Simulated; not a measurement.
# LiP2Cu2, a composed functional: a self-consistent calculation at fixed positions

Program: an electronic-structure code (development build), plane waves with its own PAW datasets. The cell is a known structure type with other elements put in, then strained and with its atoms displaced. It was generated, and needn't be a real material.

## Input

Lengths are in Å, energies in eV and positions fractional. Keys for the starting density, mixing and convergence are left out.

```yaml
crystal:
  lattice:
    - [-0.007554, 3.864138, -0.004029]
    - [3.838472, -0.007554, 0.023212]
    - [1.887085, 1.933217, -4.756786]
  atoms:
    - { symbol: Li, position: [0.042986, 0.007105, 0.915431] }
    - { symbol: P, position: [0.408346, 0.425173, 0.207652] }
    - { symbol: P, position: [0.635506, 0.604055, 0.769372] }
    - { symbol: Cu, position: [0.710902, 0.172108, 0.555488] }
    - { symbol: Cu, position: [0.265354, 0.73068, 0.527548] }
kpoints:
  mp_grid: { grid: [3, 3, 2], shift: [0, 0, 0] }
magnetization:
  spin_polarized: false
scf:
  occupations: { method: fermi_dirac }
hamiltonian:
  pseudopotentials: { kind: paw }
  xc:
    exchange: hjs_pbesol
    correlation: pbesol
    exx: { coeff: 0.203, omega: 0.251 }
basis:
  ecutwfc: 420
```

## Result

The hybrid ran on the mesh above. Its free energy and density were then corrected to a 5×5×4 mesh, by adding the change that a PBEsol run showed between the two meshes.

- Free energy: -14885.8040 eV per cell, -2977.1608 eV per atom (its zero depends on the PAW datasets)
- Valence electrons: 51
- k-points at the start of the run: 10
- Spin: not polarised

Electrons near each atom are the smooth valence density's integral over a sphere (radii in Å: Li 1.40, P 1.39, Cu 1.40). The spheres may overlap, only waves up to 11 Å⁻¹ are summed, and the values aren't ionic charges.

| Atom | Electrons |
|---|---|
| Li 1 | 2.72 |
| P 2 | 4.76 |
| P 3 | 5.32 |
| Cu 4 | 19.10 |
| Cu 5 | 19.03 |

Long-wave Fourier components of the smooth valence density, as its integral over the cell times exp(-iG·r), in electrons:

| h k l | d, Å | Re | Im |
|---|---|---|---|
| 0 0 1 | 4.766 | -29.3 | 9.96 |
| 1 0 1 | 3.584 | 0.67 | 0.30 |
| 1 0 0 | 3.579 | -7.02 | -0.44 |
| 0 1 0 | 3.575 | 3.41 | 2.04 |
| 0 1 1 | 3.546 | -4.54 | 0.89 |
| 1 -1 0 | 2.728 | -22.8 | 5.89 |
| 1 1 1 | 2.718 | -22.3 | -3.25 |
| 0 1 -1 | 2.462 | -3.90 | -4.86 |
| 1 0 2 | 2.457 | 2.14 | 1.12 |
| 1 0 -1 | 2.452 | 8.46 | 0.86 |
| 0 1 2 | 2.433 | 2.16 | 1.39 |
| 0 0 2 | 2.383 | 20.9 | -11.6 |
| 1 -1 1 | 2.378 | 24.7 | -11.6 |
| 1 1 0 | 2.368 | 24.3 | 8.34 |

This state isn't known to be the ground state.
